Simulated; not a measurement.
# TeCu2Be2O6, a composed functional +U: a self-consistent calculation at fixed positions

Program: an electronic-structure code (development build), plane waves with its own PAW datasets. The cell is a known structure type with other elements put in, then strained and with its atoms displaced. It was generated, and needn't be a real material.

## Input

Lengths are in Å, energies in eV and positions fractional. Keys for the starting density, mixing and convergence are left out.

```yaml
crystal:
  lattice:
    - [2.724532, 4.089943, 0.03506]
    - [2.663397, -4.049732, 0.011602]
    - [2.212891, 0.002149, -5.105897]
  atoms:
    - { symbol: Te, position: [0.03001, 0.023634, 0.018173] }
    - { symbol: Cu, position: [0.674841, 0.337046, 0.007163] }
    - { symbol: Cu, position: [0.342186, 0.652471, 0.005115] }
    - { symbol: Be, position: [0.1693, 0.786316, 0.517506] }
    - { symbol: Be, position: [0.819936, 0.18189, 0.519498] }
    - { symbol: O, position: [0.373451, 0.047862, 0.794715] }
    - { symbol: O, position: [0.996315, 0.635828, 0.207897] }
    - { symbol: O, position: [0.634548, 0.98332, 0.206063] }
    - { symbol: O, position: [0.043195, 0.348921, 0.770212] }
    - { symbol: O, position: [0.763116, 0.772851, 0.827614] }
    - { symbol: O, position: [0.259688, 0.267978, 0.13042] }
kpoints:
  mp_grid: { grid: [4, 4, 4], shift: [0.5, 0.5, 0.0] }
magnetization:
  spin_polarized: false
scf:
  occupations: { method: fermi_dirac, width: 0.0288 }
  lower_state_search: "off"
hamiltonian:
  pseudopotentials: { kind: paw }
  xc: { exchange: { b88: 0.63, rpw86: 0.37 }, correlation: vwn5 }
  hubbard:
    projectors: all-electron-ortho-atomic
    sites: [{ species: Cu, l: d, u_eff: 3.83 }]
basis:
  ecutwfc: 420
```

## Result

- Free energy: -24065.0234 eV per cell, -2187.7294 eV per atom (its zero depends on the PAW datasets)
- Energy extrapolated to zero smearing: -24065.0179 eV per cell
- Valence electrons: 94
- k-points at the start of the run: 32
- Spin: not polarised

Electrons near each atom are the smooth valence density's integral over a sphere (radii in Å: Te 1.40, Cu 1.40, Be 1.31, O 0.95). The spheres may overlap, only waves up to 11 Å⁻¹ are summed, and the values aren't ionic charges.

| Atom | Electrons |
|---|---|
| Te 1 | 16.63 |
| Cu 2 | 20.05 |
| Cu 3 | 20.51 |
| Be 4 | 1.23 |
| Be 5 | 1.27 |
| O 6 | 5.89 |
| O 7 | 5.87 |
| O 8 | 5.86 |
| O 9 | 5.90 |
| O 10 | 5.78 |
| O 11 | 6.25 |

Eigenvalues of the Hubbard occupation matrices (for one spin):

- Cu 2 3d: 0.93 0.98 0.99 0.99 0.99
- Cu 3 3d: 0.89 0.97 0.99 0.99 0.99

Long-wave Fourier components of the smooth valence density, as its integral over the cell times exp(-iG·r), in electrons:

| h k l | d, Å | Re | Im |
|---|---|---|---|
| 0 0 1 | 5.125 | 56.1 | -1.45 |
| 1 0 0 | 4.267 | -1.13 | -2.32 |
| 0 1 0 | 4.207 | -2.21 | -3.58 |
| 1 -1 0 | 4.069 | -4.40 | 1.92 |
| 1 0 1 | 3.996 | -5.50 | -2.58 |
| 0 1 1 | 3.963 | -4.46 | -2.53 |
| 1 -1 -1 | 3.196 | 0.09 | -1.39 |
| 1 -1 1 | 3.178 | -0.78 | 2.41 |
| 1 0 -1 | 2.847 | -6.40 | -1.86 |
| 0 1 -1 | 2.823 | -7.07 | -3.27 |
| 1 1 1 | 2.680 | 36.8 | -5.35 |
| 1 0 2 | 2.613 | -12.5 | -3.40 |
| 0 1 2 | 2.608 | -14.3 | -1.48 |
| 0 0 2 | 2.562 | 18.2 | -5.74 |

This state isn't known to be the ground state.
